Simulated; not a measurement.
# Ir2Co2O8, a composed functional: a self-consistent calculation at fixed positions

Program: an electronic-structure code (development build), plane waves with its own PAW datasets. The cell is a known structure type with other elements put in, at an estimated volume. It was generated, and needn't be a real material.

## Input

Lengths are in Å, energies in eV and positions fractional. Keys for the starting density, mixing and convergence are left out.

```yaml
crystal:
  lattice:
    - [4.7173484, 0.0, 0.0]
    - [0.0, 5.49430766, 0.0]
    - [-0.12257598, 0.0, 4.75704351]
  atoms:
    - { symbol: Ir, position: [0.0, 0.17855, 0.25] }
    - { symbol: Ir, position: [0.0, 0.82145, 0.75] }
    - { symbol: Co, position: [0.5, 0.69729, 0.25] }
    - { symbol: Co, position: [0.5, 0.30271, 0.75] }
    - { symbol: O, position: [0.2018, 0.0955, 0.9504] }
    - { symbol: O, position: [0.7982, 0.0955, 0.5496] }
    - { symbol: O, position: [0.7982, 0.9045, 0.0496] }
    - { symbol: O, position: [0.2018, 0.9045, 0.4504] }
    - { symbol: O, position: [0.242, 0.3703, 0.3839] }
    - { symbol: O, position: [0.758, 0.3703, 0.1161] }
    - { symbol: O, position: [0.758, 0.6297, 0.6161] }
    - { symbol: O, position: [0.242, 0.6297, 0.8839] }
kpoints:
  mp_grid: { grid: [4, 4, 4], shift: [0.5, 0.0, 0.5] }
magnetization:
  spin_polarized: false
scf:
  occupations: { method: gaussian, width: 0.0182 }
  lower_state_search: "off"
hamiltonian:
  pseudopotentials: { kind: paw }
  xc: { exchange: r2scan, correlation: pbesol }
basis:
  ecutwfc: 500
```

## Result

- Free energy: -38737.5850 eV per cell, -3228.1321 eV per atom (its zero depends on the PAW datasets)
- Energy extrapolated to zero smearing: -38737.5841 eV per cell
- Valence electrons: 116
- k-points at the start of the run: 24
- Spin: not polarised

Electrons near each atom are the smooth valence density's integral over a sphere (radii in Å: Ir 1.40, Co 1.39, O 0.95). The spheres may overlap, only waves up to 11 Å⁻¹ are summed, and the values aren't ionic charges.

| Atom | Electrons |
|---|---|
| Ir 1 | 18.49 |
| Ir 2 | 18.49 |
| Co 3 | 16.29 |
| Co 4 | 16.29 |
| O 5 | 5.92 |
| O 6 | 5.92 |
| O 7 | 5.92 |
| O 8 | 5.92 |
| O 9 | 5.92 |
| O 10 | 5.92 |
| O 11 | 5.92 |
| O 12 | 5.92 |

Long-wave Fourier components of the smooth valence density, as its integral over the cell times exp(-iG·r), in electrons:

| h k l | d, Å | Re | Im |
|---|---|---|---|
| 0 1 0 | 5.494 | 5.32 | 0.00 |
| 1 0 0 | 4.716 | 4.29 | 0.00 |
| 0 1 1 | 3.596 | -0.73 | 0.00 |
| 0 1 -1 | 3.596 | 0.73 | 0.00 |
| 1 1 0 | 3.578 | 22.5 | 0.00 |
| 1 -1 0 | 3.578 | 22.5 | 0.00 |
| 1 1 -1 | 2.887 | 39.9 | 0.00 |
| 1 -1 -1 | 2.887 | -39.9 | 0.00 |
| 1 1 1 | 2.833 | -38.4 | 0.00 |
| 1 -1 1 | 2.833 | 38.4 | 0.00 |
| 0 2 0 | 2.747 | -24.8 | 0.00 |
| 0 2 1 | 2.379 | -11.0 | 0.00 |
| 0 2 -1 | 2.379 | 11.0 | 0.00 |
| 0 0 2 | 2.378 | -23.0 | 0.00 |

This state isn't known to be the ground state.
